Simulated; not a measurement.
# Sc2CdSe2O6, r2SCAN: a self-consistent calculation at fixed positions

Program: an electronic-structure code (development build), plane waves with its own PAW datasets. The cell is a known structure type with other elements put in, at an estimated volume. It was generated, and needn't be a real material.

## Input

Lengths are in Å, energies in eV and positions fractional. Keys for the starting density, mixing and convergence are left out.

```yaml
crystal:
  lattice:
    - [5.321655, 0.0, 0.0]
    - [-2.660828, 4.608689, 0.0]
    - [0.0, -3.072456, 5.899542]
  atoms:
    - { symbol: Sc, position: [0.80396, 0.60782, 0.41178] }
    - { symbol: Sc, position: [0.19604, 0.39218, 0.58822] }
    - { symbol: Cd, position: [0.0, 0.0, 0.0] }
    - { symbol: Se, position: [0.624, 0.2479, 0.8719] }
    - { symbol: Se, position: [0.376, 0.7521, 0.1281] }
    - { symbol: O, position: [0.74196, 0.01822, 0.76018] }
    - { symbol: O, position: [0.74196, 0.48392, 0.76018] }
    - { symbol: O, position: [0.27626, 0.01822, 0.76018] }
    - { symbol: O, position: [0.25804, 0.98178, 0.23982] }
    - { symbol: O, position: [0.72374, 0.98178, 0.23982] }
    - { symbol: O, position: [0.25804, 0.51608, 0.23982] }
kpoints:
  mp_grid: { grid: [4, 5, 3], shift: [0.0, 0.0, 0.5] }
magnetization:
  spin_polarized: false
scf:
  occupations: { method: fermi_dirac }
  lower_state_search: "off"
hamiltonian:
  pseudopotentials: { kind: paw }
  xc: r2scan
basis:
  ecutwfc: 500
```

## Result

- Free energy: -26907.9325 eV per cell, -2446.1757 eV per atom (its zero depends on the PAW datasets)
- Energy extrapolated to zero smearing: -26907.8098 eV per cell
- Valence electrons: 110
- k-points at the start of the run: 31
- Spin: not polarised

Electrons near each atom are the smooth valence density's integral over a sphere (radii in Å: Sc 1.40, Cd 1.40, Se 1.40, O 0.95). The spheres may overlap, only waves up to 11 Å⁻¹ are summed, and the values aren't ionic charges.

| Atom | Electrons |
|---|---|
| Sc 1 | 9.39 |
| Sc 2 | 9.39 |
| Cd 3 | 19.07 |
| Se 4 | 18.52 |
| Se 5 | 18.52 |
| O 6 | 5.98 |
| O 7 | 5.98 |
| O 8 | 5.98 |
| O 9 | 5.98 |
| O 10 | 5.98 |
| O 11 | 5.98 |

Long-wave Fourier components of the smooth valence density, as its integral over the cell times exp(-iG·r), in electrons:

| h k l | d, Å | Re | Im |
|---|---|---|---|
| 0 0 1 | 5.899 | 23.6 | 0.00 |
| 1 -1 0 | 4.460 | 0.67 | 0.00 |
| 1 0 0 | 4.460 | 0.69 | 0.00 |
| 0 1 -1 | 4.460 | 0.69 | 0.00 |
| 1 0 -1 | 4.088 | 14.0 | 0.00 |
| 0 1 0 | 4.088 | 14.0 | 0.00 |
| 1 -1 1 | 4.088 | 14.0 | 0.00 |
| 1 -1 -1 | 3.192 | -14.8 | 0.00 |
| 1 0 1 | 3.192 | -14.8 | 0.00 |
| 0 1 -2 | 3.192 | -14.8 | 0.00 |
| 0 0 2 | 2.950 | -7.55 | 0.00 |
| 0 1 1 | 2.807 | 43.0 | 0.00 |
| 1 0 -2 | 2.807 | 43.0 | 0.00 |
| 1 -1 2 | 2.807 | 42.9 | 0.00 |

This state isn't known to be the ground state.
